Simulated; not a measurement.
# EuSi2Al2BaTiB2O6, a composed functional: a self-consistent calculation at fixed positions

Program: an electronic-structure code (development build), plane waves with its own PAW datasets. The cell is a stack of two films. It was generated, and needn't be a real material.

## Input

Lengths are in Å, energies in eV and positions fractional. Keys for the starting density, mixing and convergence are left out.

```yaml
crystal:
  lattice:
    - [4.6946, 0.011191, -0.015627]
    - [2.35699, 4.076055, -0.01225]
    - [-0.043787, -0.014354, 13.163843]
  atoms:
    - { symbol: Eu, position: [0.489331, 0.398039, 0.235002] }
    - { symbol: Si, position: [0.807818, 0.750787, 0.35569] }
    - { symbol: Si, position: [0.149653, 0.062134, 0.113421] }
    - { symbol: Al, position: [0.801178, 0.722422, 0.061517] }
    - { symbol: Al, position: [0.144218, 0.061537, 0.401848] }
    - { symbol: Ba, position: [0.728206, 0.78867, 0.695569] }
    - { symbol: Ti, position: [0.060991, 0.137191, 0.947609] }
    - { symbol: B, position: [0.389658, 0.469963, 0.841638] }
    - { symbol: B, position: [0.064274, 0.122455, 0.546652] }
    - { symbol: O, position: [0.717488, 0.26738, 0.843506] }
    - { symbol: O, position: [0.255114, 0.788998, 0.838378] }
    - { symbol: O, position: [0.218207, 0.329035, 0.838067] }
    - { symbol: O, position: [0.747551, 0.291339, 0.548686] }
    - { symbol: O, position: [0.194938, 0.810178, 0.547743] }
    - { symbol: O, position: [0.25315, 0.252055, 0.546731] }
kpoints:
  mp_grid: { grid: [5, 5, 2], shift: [0.5, 0.0, 0.0] }
magnetization:
  spin_polarized: false
scf:
  occupations: { method: fermi_dirac }
  lower_state_search: standard
hamiltonian:
  pseudopotentials: { kind: paw }
  xc: { exchange: r2scan, correlation: pbesol }
basis:
  ecutwfc: 500
```

## Result

- Free energy: -23372.4607 eV per cell, -1558.1640 eV per atom (its zero depends on the PAW datasets)
- Energy extrapolated to zero smearing: -23372.3561 eV per cell
- Valence electrons: 95
- k-points at the start of the run: 26
- Spin: not polarised

Electrons near each atom are the smooth valence density's integral over a sphere (radii in Å: Eu 1.40, Si 1.40, Al 1.40, Ba 1.40, Ti 1.40, B 1.15, O 0.95). The spheres may overlap, only waves up to 11 Å⁻¹ are summed, and the values aren't ionic charges.

| Atom | Electrons |
|---|---|
| Eu 1 | 14.64 |
| Si 2 | 3.02 |
| Si 3 | 3.51 |
| Al 4 | 1.84 |
| Al 5 | 2.02 |
| Ba 6 | 7.28 |
| Ti 7 | 11.23 |
| B 8 | 6.34 |
| B 9 | 6.88 |
| O 10 | 5.96 |
| O 11 | 5.99 |
| O 12 | 6.02 |
| O 13 | 5.86 |
| O 14 | 5.91 |
| O 15 | 5.87 |

Long-wave Fourier components of the smooth valence density, as its integral over the cell times exp(-iG·r), in electrons:

| h k l | d, Å | Re | Im |
|---|---|---|---|
| 0 0 1 | 13.164 | 1.50 | 11.8 |
| 0 0 2 | 6.582 | -2.05 | 5.93 |
| 0 0 3 | 4.388 | -21.1 | 27.9 |
| 1 1 0 | 4.075 | 16.5 | -3.20 |
| 0 1 0 | 4.070 | -1.57 | -18.4 |
| 1 0 0 | 4.058 | 0.24 | -10.3 |
| 1 1 -1 | 3.900 | -4.37 | -0.07 |
| 0 1 -1 | 3.891 | 3.21 | -13.4 |
| 0 1 1 | 3.886 | -1.20 | 2.84 |
| 1 1 1 | 3.885 | 10.9 | -8.85 |
| 1 0 -1 | 3.883 | 0.48 | -14.6 |
| 1 0 1 | 3.873 | 6.03 | 8.07 |
| 1 1 -2 | 3.475 | -2.43 | -20.5 |
| 0 1 -2 | 3.465 | 9.78 | -4.80 |

This state isn't known to be the ground state.
